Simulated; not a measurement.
# Rb2Au6C2H2, PBE with spin-orbit coupling: a self-consistent calculation at fixed positions

Program: an electronic-structure code (development build), plane waves with its own PAW datasets. The cell is a known structure type with other elements put in, at an estimated volume. It was generated, and needn't be a real material.

## Input

Lengths are in Å, energies in eV and positions fractional. Keys for the starting density, mixing and convergence are left out.

```yaml
crystal:
  lattice:
    - [-0.312185, 6.504232, 0.0]
    - [8.202816, 3.252116, 0.0]
    - [1.081552, 0.000928, -4.3071]
  atoms:
    - { symbol: Rb, position: [0.32784, 0.32442, 0.70458] }
    - { symbol: Rb, position: [0.67216, 0.67558, 0.29542] }
    - { symbol: Au, position: [0.80039, 0.37622, 0.9043] }
    - { symbol: Au, position: [0.19961, 0.62378, 0.0957] }
    - { symbol: Au, position: [0.71836, 0.15088, 0.2702] }
    - { symbol: Au, position: [0.28164, 0.84912, 0.7298] }
    - { symbol: Au, position: [0.10068, 0.15664, 0.2655] }
    - { symbol: Au, position: [0.89932, 0.84336, 0.7345] }
    - { symbol: C, position: [0.8801, 0.232, 0.138] }
    - { symbol: C, position: [0.1199, 0.768, 0.862] }
    - { symbol: H, position: [0.808599, 0.044301, 0.45357] }
    - { symbol: H, position: [0.191401, 0.955699, 0.54643] }
kpoints:
  mp_grid: { grid: [3, 3, 4], shift: [0.5, 0.0, 0.0] }
magnetization:
  noncollinear: true
  spin_orbit: true
scf:
  occupations: { method: cold, width: 0.1026 }
hamiltonian:
  pseudopotentials: { kind: paw_fr }
  xc: pbe
basis:
  ecutwfc: 420
```

## Result

- Free energy: -86125.0462 eV per cell, -7177.0872 eV per atom (its zero depends on the PAW datasets)
- Energy extrapolated to zero smearing: -86125.0487 eV per cell
- Valence electrons: 142
- k-points at the start of the run: 19
- Spin: spinor wavefunctions, with every site's spin moment under 0.01 μB

Electrons near each atom are the smooth valence density's integral over a sphere (radii in Å: Rb 1.40, Au 1.40, C 1.06, H 0.66). The spheres may overlap, only waves up to 11 Å⁻¹ are summed, and the values aren't ionic charges.

| Atom | Electrons |
|---|---|
| Rb 1 | 7.54 |
| Rb 2 | 7.54 |
| Au 3 | 19.23 |
| Au 4 | 19.23 |
| Au 5 | 19.52 |
| Au 6 | 19.52 |
| Au 7 | 19.21 |
| Au 8 | 19.21 |
| C 9 | 9.29 |
| C 10 | 9.29 |
| H 11 | 1.83 |
| H 12 | 1.83 |

Long-wave Fourier components of the smooth valence density, as its integral over the cell times exp(-iG·r), in electrons:

| h k l | d, Å | Re | Im |
|---|---|---|---|
| 0 1 0 | 8.098 | 10.4 | 0.00 |
| 1 0 0 | 6.135 | 29.7 | 0.00 |
| 1 1 0 | 5.941 | 33.8 | 0.00 |
| 0 0 1 | 4.307 | 16.9 | 0.00 |
| 0 1 1 | 4.256 | -51.4 | 0.00 |
| 1 -1 0 | 4.253 | -17.1 | 0.00 |
| 1 2 0 | 4.062 | -14.2 | 0.00 |
| 0 2 0 | 4.049 | -31.0 | 0.00 |
| 1 0 -1 | 3.688 | 1.05 | 0.00 |
| 1 1 1 | 3.646 | 7.08 | 0.00 |
| 0 1 -1 | 3.469 | 9.53 | 0.00 |
| 0 2 1 | 3.390 | -70.9 | 0.00 |
| 1 0 1 | 3.382 | 15.8 | 0.00 |
| 1 -1 -1 | 3.365 | -52.3 | 0.00 |

This state isn't known to be the ground state.
